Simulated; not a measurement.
# ScSe, r2SCAN: a self-consistent calculation at fixed positions

Program: an electronic-structure code (development build), plane waves with its own PAW datasets. The cell is a known structure type with other elements put in, then strained and with its atoms displaced. It was generated, and needn't be a real material.

## Input

Lengths are in Å, energies in eV and positions fractional. Keys for the starting density, mixing and convergence are left out.

```yaml
crystal:
  lattice:
    - [0.000322, 2.858335, 2.908759]
    - [2.755732, 0.060987, 2.848093]
    - [2.664195, 2.706133, 0.152524]
  atoms:
    - { symbol: Sc, position: [0.573991, 0.438975, 0.462881] }
    - { symbol: Se, position: [0.031065, 0.973272, 0.865148] }
kpoints:
  mp_grid: { grid: [6, 6, 6], shift: [0.5, 0.0, 0.5] }
magnetization:
  spin_polarized: false
scf:
  occupations: { method: fermi_dirac }
  lower_state_search: "off"
hamiltonian:
  pseudopotentials: { kind: paw }
  xc: r2scan
basis:
  ecutwfc: 500
```

## Result

- Free energy: -7621.7548 eV per cell, -3810.8774 eV per atom (its zero depends on the PAW datasets)
- Energy extrapolated to zero smearing: -7621.7305 eV per cell
- Valence electrons: 27
- k-points at the start of the run: 108
- Spin: not polarised

Electrons near each atom are the smooth valence density's integral over a sphere (radii in Å: Sc 1.40, Se 1.40). The spheres may overlap, only waves up to 11 Å⁻¹ are summed, and the values aren't ionic charges.

| Atom | Electrons |
|---|---|
| Sc 1 | 9.66 |
| Se 2 | 15.36 |

Long-wave Fourier components of the smooth valence density, as the integral over the cell of the density times exp(-iG·r), in electrons:

| h k l | d, Å | Re | Im |
|---|---|---|---|
| 1 0 0 | 3.258 | 5.30 | 0.82 |
| 1 1 1 | 3.256 | 1.15 | 7.47 |
| 0 1 0 | 3.168 | 5.07 | -0.59 |
| 0 0 1 | 3.028 | 1.06 | 6.83 |
| 1 1 0 | 2.795 | 16.4 | -0.78 |
| 1 0 1 | 2.744 | 13.8 | 4.86 |
| 0 1 1 | 2.707 | 10.1 | 12.0 |
| 2 1 1 | 2.039 | 10.4 | 3.36 |
| 1 2 1 | 1.980 | 7.73 | 8.51 |
| 1 -1 0 | 1.962 | 9.71 | -5.64 |
| 1 0 -1 | 1.911 | 6.69 | -8.89 |
| 1 1 2 | 1.894 | 2.77 | 8.72 |
| 0 1 -1 | 1.886 | 9.39 | -4.04 |
| 2 2 1 | 1.726 | 1.33 | 4.51 |

This state isn't known to be the ground state.
